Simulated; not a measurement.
# Yb4Os8Si8, PBE: a self-consistent calculation at fixed positions

Program: an electronic-structure code (development build), plane waves with its own PAW datasets. The cell is a slab in vacuum. It was generated, and needn't be a real material.

## Input

Lengths are in Å, energies in eV and positions fractional. Keys for the starting density, mixing and convergence are left out.

```yaml
crystal:
  lattice:
    - [5.640351, 0.0, 0.0]
    - [1.511526, 3.857286, 0.0]
    - [0.0, 0.0, 22.372911]
  atoms:
    - { symbol: Yb, position: [0.11653, 0.92794, 0.049393] }
    - { symbol: Yb, position: [0.44603, 0.737992, 0.221126] }
    - { symbol: Yb, position: [0.770052, 0.544294, 0.391725] }
    - { symbol: Yb, position: [0.098022, 0.407828, 0.557821] }
    - { symbol: Os, position: [0.700116, 0.664587, 0.093247] }
    - { symbol: Os, position: [0.008744, 0.47665, 0.262588] }
    - { symbol: Os, position: [0.321131, 0.307804, 0.434134] }
    - { symbol: Os, position: [0.677852, 0.096422, 0.60091] }
    - { symbol: Os, position: [0.482931, 0.277142, 0.011544] }
    - { symbol: Os, position: [0.836521, 0.115896, 0.187347] }
    - { symbol: Os, position: [0.133924, 0.883939, 0.345773] }
    - { symbol: Os, position: [0.500747, 0.703789, 0.530085] }
    - { symbol: Si, position: [0.456021, 0.3231, 0.118182] }
    - { symbol: Si, position: [0.818803, 0.081024, 0.29222] }
    - { symbol: Si, position: [0.117627, 0.884857, 0.460387] }
    - { symbol: Si, position: [0.473855, 0.713708, 0.623079] }
    - { symbol: Si, position: [0.079856, 0.418295, 0.158324] }
    - { symbol: Si, position: [0.353313, 0.288431, 0.332811] }
    - { symbol: Si, position: [0.683804, 0.089027, 0.489599] }
    - { symbol: Si, position: [0.991217, 0.949097, 0.669984] }
kpoints:
  mp_grid: { grid: [4, 5, 1], shift: [0.0, 0.0, 0.0] }
magnetization:
  spin_polarized: false
scf:
  occupations: { method: fermi_dirac }
  lower_state_search: "off"
hamiltonian:
  pseudopotentials: { kind: paw }
  xc: pbe
basis:
  ecutwfc: 420
```

## Result

- Free energy: -151342.3467 eV per cell, -7567.1173 eV per atom (its zero depends on the PAW datasets)
- Energy extrapolated to zero smearing: -151341.9297 eV per cell
- Valence electrons: 256
- k-points at the start of the run: 11
- Spin: not polarised

Electrons near each atom are the smooth valence density's integral over a sphere (radii in Å: Yb 1.40, Os 1.40, Si 1.40). The spheres may overlap, only waves up to 11 Å⁻¹ are summed, and the values aren't ionic charges.

| Atom | Electrons |
|---|---|
| Yb 1 | 22.03 |
| Yb 2 | 22.10 |
| Yb 3 | 22.11 |
| Yb 4 | 22.08 |
| Os 5 | 14.77 |
| Os 6 | 15.23 |
| Os 7 | 15.25 |
| Os 8 | 15.17 |
| Os 9 | 14.61 |
| Os 10 | 15.10 |
| Os 11 | 15.38 |
| Os 12 | 15.31 |
| Si 13 | 4.04 |
| Si 14 | 4.73 |
| Si 15 | 3.96 |
| Si 16 | 4.18 |
| Si 17 | 4.17 |
| Si 18 | 4.18 |
| Si 19 | 4.12 |
| Si 20 | 3.20 |

Long-wave Fourier components of the smooth valence density, as its integral over the cell times exp(-iG·r), in electrons:

| h k l | d, Å | Re | Im |
|---|---|---|---|
| 0 0 1 | 22.373 | -42.1 | -92.6 |
| 0 0 2 | 11.187 | 36.9 | -40.4 |
| 0 0 3 | 7.458 | 5.11 | 6.15 |
| 0 0 4 | 5.593 | 5.24 | -33.0 |
| 1 0 0 | 5.252 | 2.45 | -1.55 |
| 1 0 1 | 5.113 | -2.47 | -8.26 |
| 1 0 -1 | 5.113 | -5.63 | 7.74 |
| 1 0 2 | 4.754 | -2.00 | -6.50 |
| 1 0 -2 | 4.754 | -18.7 | -20.6 |
| 0 0 5 | 4.475 | 48.0 | -11.8 |
| 1 0 3 | 4.294 | 19.9 | -9.11 |
| 1 0 -3 | 4.294 | 10.1 | -1.14 |
| 0 1 0 | 3.857 | -15.3 | 9.75 |
| 1 1 0 | 3.850 | 3.89 | -21.3 |

This state isn't known to be the ground state.
